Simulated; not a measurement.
# Al2F6, PBE: a self-consistent calculation at fixed positions

Program: an electronic-structure code (development build), plane waves with its own PAW datasets. The cell matches entry 1535571 of the Crystallography Open Database, at 1.050 times its volume per atom.

## Input

Lengths are in Å, energies in eV and positions fractional. Keys for the starting density, mixing and convergence are left out.

```yaml
crystal:
  lattice:
    - [2.502957, 4.335248, 0.0]
    - [-2.502957, 4.335248, 0.0]
    - [0.0, -2.890165, 4.217057]
  atoms:
    - { symbol: Al, position: [0.0, 0.0, 0.0] }
    - { symbol: F, position: [0.1752, 0.3241, 0.249] }
    - { symbol: F, position: [0.7497, 0.1752, 0.249] }
    - { symbol: F, position: [0.3241, 0.7497, 0.249] }
    - { symbol: F, position: [0.8248, 0.6759, 0.751] }
    - { symbol: F, position: [0.2503, 0.8248, 0.751] }
    - { symbol: F, position: [0.6759, 0.2503, 0.751] }
    - { symbol: Al, position: [0.5, 0.5, 0.5] }
kpoints:
  mp_grid: { grid: [5, 5, 4], shift: [0.0, 0.0, 0.5] }
magnetization:
  spin_polarized: false
scf:
  occupations: { method: fermi_dirac, width: 0.0514 }
  lower_state_search: "off"
hamiltonian:
  pseudopotentials: { kind: paw }
  xc: pbe
basis:
  ecutwfc: 420
```

## Result

- Free energy: -5936.7477 eV per cell, -742.0935 eV per atom (its zero depends on the PAW datasets)
- Energy extrapolated to zero smearing: -5936.7477 eV per cell
- Valence electrons: 48
- k-points at the start of the run: 50
- Spin: not polarised

Electrons near each atom are the smooth valence density's integral over a sphere (radii in Å: Al 1.40, F 0.96). The spheres may overlap, only waves up to 11 Å⁻¹ are summed, and the values aren't ionic charges.

| Atom | Electrons |
|---|---|
| Al 1 | 4.30 |
| F 2 | 6.81 |
| F 3 | 6.81 |
| F 4 | 6.81 |
| F 5 | 6.81 |
| F 6 | 6.81 |
| F 7 | 6.81 |
| Al 8 | 4.22 |

Long-wave Fourier components of the smooth valence density, as the integral over the cell of the density times exp(-iG·r), in electrons:

| h k l | d, Å | Re | Im |
|---|---|---|---|
| 0 0 1 | 4.217 | 0.24 | 0.00 |
| 1 1 -1 | 4.101 | 0.03 | 0.00 |
| 0 1 0 | 4.101 | 0.03 | 0.00 |
| 1 0 0 | 4.101 | 0.03 | 0.00 |
| 0 1 -1 | 3.576 | 10.6 | 0.00 |
| 1 0 -1 | 3.576 | 10.6 | 0.00 |
| 1 1 0 | 3.576 | 10.6 | 0.00 |
| 0 1 1 | 2.555 | -7.59 | 0.00 |
| 1 0 1 | 2.555 | -7.59 | 0.00 |
| 1 1 -2 | 2.555 | -7.59 | 0.00 |
| 1 2 -1 | 2.503 | -11.5 | 0.00 |
| 1 -1 0 | 2.503 | -11.5 | 0.00 |
| 2 1 -1 | 2.503 | -11.5 | 0.00 |
| 0 1 -2 | 2.185 | 0.07 | 0.00 |

This state isn't known to be the ground state.
